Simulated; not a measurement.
# GaP, r2SCAN: a self-consistent calculation at fixed positions

Program: an electronic-structure code (development build), plane waves with its own PAW datasets. The cell is a known structure type with other elements put in, then strained and with its atoms displaced. It was generated, and needn't be a real material.

## Input

Lengths are in Å, energies in eV and positions fractional. Keys for the starting density, mixing and convergence are left out.

```yaml
crystal:
  lattice:
    - [0.023452, 2.760295, 2.737572]
    - [2.890451, 0.046033, 2.714991]
    - [2.871069, 2.718331, 0.065416]
  atoms:
    - { symbol: Ga, position: [0.026958, 0.99603, 0.006966] }
    - { symbol: P, position: [0.284702, 0.244573, 0.25022] }
kpoints:
  mp_grid: { grid: [6, 6, 6], shift: [0.5, 0.0, 0.0] }
magnetization:
  spin_polarized: false
scf:
  occupations: { method: gaussian, width: 0.0231 }
  lower_state_search: "off"
hamiltonian:
  pseudopotentials: { kind: paw }
  xc: r2scan
basis:
  ecutwfc: 500
```

## Result

- Free energy: -4550.4298 eV per cell, -2275.2149 eV per atom (its zero depends on the PAW datasets)
- Energy extrapolated to zero smearing: -4550.4298 eV per cell
- Valence electrons: 18
- k-points at the start of the run: 108
- Spin: not polarised

Electrons near each atom are the smooth valence density's integral over a sphere (radii in Å: Ga 1.40, P 1.39). The spheres may overlap, only waves up to 11 Å⁻¹ are summed, and the values aren't ionic charges.

| Atom | Electrons |
|---|---|
| Ga 1 | 12.18 |
| P 2 | 4.63 |

Long-wave Fourier components of the smooth valence density, as its integral over the cell times exp(-iG·r), in electrons:

| h k l | d, Å | Re | Im |
|---|---|---|---|
| 1 1 1 | 3.236 | 9.66 | 0.32 |
| 1 0 0 | 3.201 | 8.79 | -3.62 |
| 0 1 0 | 3.161 | 9.38 | -1.79 |
| 0 0 1 | 3.132 | 9.26 | -2.39 |
| 0 1 1 | 2.869 | 7.21 | -0.21 |
| 1 0 1 | 2.715 | 7.02 | -1.51 |
| 1 1 0 | 2.692 | 7.12 | -0.98 |
| 1 2 1 | 1.978 | 7.05 | -1.16 |
| 1 1 2 | 1.973 | 6.93 | -1.63 |
| 1 -1 0 | 1.971 | 6.97 | -1.38 |
| 1 0 -1 | 1.948 | 6.96 | -0.90 |
| 2 1 1 | 1.944 | 6.57 | -2.46 |
| 0 1 -1 | 1.881 | 6.73 | 0.46 |
| 1 2 2 | 1.724 | 5.96 | -1.16 |

This state isn't known to be the ground state.
